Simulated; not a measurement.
# Y2Cl2Sn2O8, r2SCAN: a self-consistent calculation at fixed positions

Program: an electronic-structure code (development build), plane waves with its own PAW datasets. The cell is a known structure type with other elements put in, then strained and with its atoms displaced. It was generated, and needn't be a real material.

## Input

Lengths are in Å, energies in eV and positions fractional. Keys for the starting density, mixing and convergence are left out.

```yaml
crystal:
  lattice:
    - [5.398246, 3.795185, 0.018612]
    - [5.411588, -3.81405, 0.004293]
    - [2.114719, -0.016656, -6.865494]
  atoms:
    - { symbol: "Y", position: [0.233287, 0.205836, 0.877758] }
    - { symbol: "Y", position: [0.773978, 0.799306, 0.110345] }
    - { symbol: Cl, position: [0.993024, 0.016227, 0.233934] }
    - { symbol: Cl, position: [0.987775, 0.969936, 0.750065] }
    - { symbol: Sn, position: [0.364376, 0.368021, 0.252851] }
    - { symbol: Sn, position: [0.63204, 0.648122, 0.73979] }
    - { symbol: O, position: [0.279832, 0.296299, 0.532643] }
    - { symbol: O, position: [0.688696, 0.717727, 0.465308] }
    - { symbol: O, position: [0.468801, 0.454229, 0.784901] }
    - { symbol: O, position: [0.541359, 0.541677, 0.204733] }
    - { symbol: O, position: [0.505841, 0.89714, 0.848814] }
    - { symbol: O, position: [0.109755, 0.501359, 0.137005] }
    - { symbol: O, position: [0.484, 0.114439, 0.160624] }
    - { symbol: O, position: [0.881733, 0.50414, 0.84397] }
kpoints:
  mp_grid: { grid: [3, 3, 3], shift: [0.0, 0.0, 0.5] }
magnetization:
  spin_polarized: false
scf:
  occupations: { method: fermi_dirac }
  lower_state_search: "off"
hamiltonian:
  pseudopotentials: { kind: paw }
  xc: r2scan
basis:
  ecutwfc: 500
```

## Result

- Free energy: -26511.6573 eV per cell, -1893.6898 eV per atom (its zero depends on the PAW datasets)
- Energy extrapolated to zero smearing: -26511.2922 eV per cell
- Valence electrons: 112
- k-points at the start of the run: 14
- Spin: not polarised

Electrons near each atom are the smooth valence density's integral over a sphere (radii in Å: Y 1.40, Cl 1.28, Sn 1.40, O 0.95). The spheres may overlap, only waves up to 11 Å⁻¹ are summed, and the values aren't ionic charges.

| Atom | Electrons |
|---|---|
| Y 1 | 8.58 |
| Y 2 | 8.58 |
| Cl 3 | 6.15 |
| Cl 4 | 6.12 |
| Sn 5 | 13.45 |
| Sn 6 | 13.49 |
| O 7 | 5.55 |
| O 8 | 5.57 |
| O 9 | 5.59 |
| O 10 | 5.62 |
| O 11 | 5.75 |
| O 12 | 5.63 |
| O 13 | 5.74 |
| O 14 | 5.66 |

Long-wave Fourier components of the smooth valence density, as its integral over the cell times exp(-iG·r), in electrons:

| h k l | d, Å | Re | Im |
|---|---|---|---|
| 0 0 1 | 6.870 | 18.0 | 0.74 |
| 0 1 0 | 6.135 | -14.3 | 1.05 |
| 1 0 0 | 6.122 | -18.5 | 0.41 |
| 1 1 0 | 5.169 | -24.0 | 1.09 |
| 0 1 1 | 5.039 | -6.51 | 0.25 |
| 1 0 1 | 5.013 | -5.96 | 0.16 |
| 1 1 1 | 4.871 | 20.0 | -0.01 |
| 1 0 -1 | 4.227 | 9.23 | 0.04 |
| 0 1 -1 | 4.221 | 10.9 | -0.34 |
| 1 -1 0 | 3.805 | 45.5 | 1.37 |
| 1 1 -1 | 3.649 | -30.8 | 2.55 |
| 0 0 2 | 3.435 | -30.4 | -2.09 |
| 1 1 2 | 3.347 | -2.05 | -1.83 |
| 1 -1 -1 | 3.334 | -8.70 | -1.40 |

This state isn't known to be the ground state.
